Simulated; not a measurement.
# SiS, r2SCAN: a self-consistent calculation at fixed positions

Program: an electronic-structure code (development build), plane waves with its own PAW datasets. The system is an isolated atom, molecule or cluster in a periodic box.

## Input

Lengths are in Å, energies in eV and positions fractional. Keys for the starting density, mixing and convergence are left out.

```yaml
crystal:
  lattice:
    - [11.611264, 0.0, 0.0]
    - [0.0, 11.879298, 0.0]
    - [0.0, 0.0, 10.287163]
  atoms:
    - { symbol: Si, position: [0.565302148, 0.414480104, 0.520001623], spin: 1.0 }
    - { symbol: S, position: [0.434697852, 0.585519896, 0.479998377], spin: 0.0 }
kpoints:
  mp_grid: { grid: [1, 1, 1], shift: [0.0, 0.0, 0.0] }
magnetization:
  spin_polarized: true
scf:
  occupations: { method: cold, width: 0.0761 }
hamiltonian:
  pseudopotentials: { kind: paw }
  xc: r2scan
basis:
  ecutwfc: 500
total_charge: -1
```

## Result

- Free energy: -1544.1072 eV per cell, -772.0536 eV per atom (its zero depends on the PAW datasets)
- Energy extrapolated to zero smearing: -1544.1072 eV per cell
- Valence electrons: 11
- k-points at the start of the run: 1
- Spin: collinear
- Total spin moment of the cell: about 1.0 μB

Electrons near each atom are the smooth valence density's integral over a sphere (radii in Å: Si 1.40, S 1.32). The spheres may overlap, only waves up to 11 Å⁻¹ are summed, and the values aren't ionic charges. The spin moments are the program's own, from other spheres that don't overlap.

| Atom | Electrons | Spin moment, μB |
|---|---|---|
| Si 1 | 2.65 | 0.34 |
| S 2 | 5.03 | 0.01 |

Long-wave Fourier components of the smooth valence density, as its integral over the cell times exp(-iG·r), in electrons:

| h k l | d, Å | Re | Im |
|---|---|---|---|
| 0 1 0 | 11.879 | -8.66 | 1.21 |
| 1 0 0 | 11.611 | -9.20 | -0.95 |
| 0 0 1 | 10.287 | -9.83 | -0.28 |
| 1 1 0 | 8.303 | 9.10 | -0.30 |
| 1 -1 0 | 8.303 | 5.38 | 1.93 |
| 0 1 1 | 7.777 | 8.37 | -0.90 |
| 0 1 -1 | 7.777 | 7.17 | -1.41 |
| 1 0 1 | 7.700 | 7.78 | 1.17 |
| 1 0 -1 | 7.700 | 8.72 | 0.63 |
| 1 1 1 | 6.461 | -8.32 | 0.00 |
| 1 1 -1 | 6.461 | -8.05 | 0.57 |
| 1 -1 1 | 6.461 | -3.95 | -2.03 |
| 1 -1 -1 | 6.461 | -5.71 | -1.63 |
| 0 2 0 | 5.940 | 3.74 | -2.06 |

This state isn't known to be the ground state.
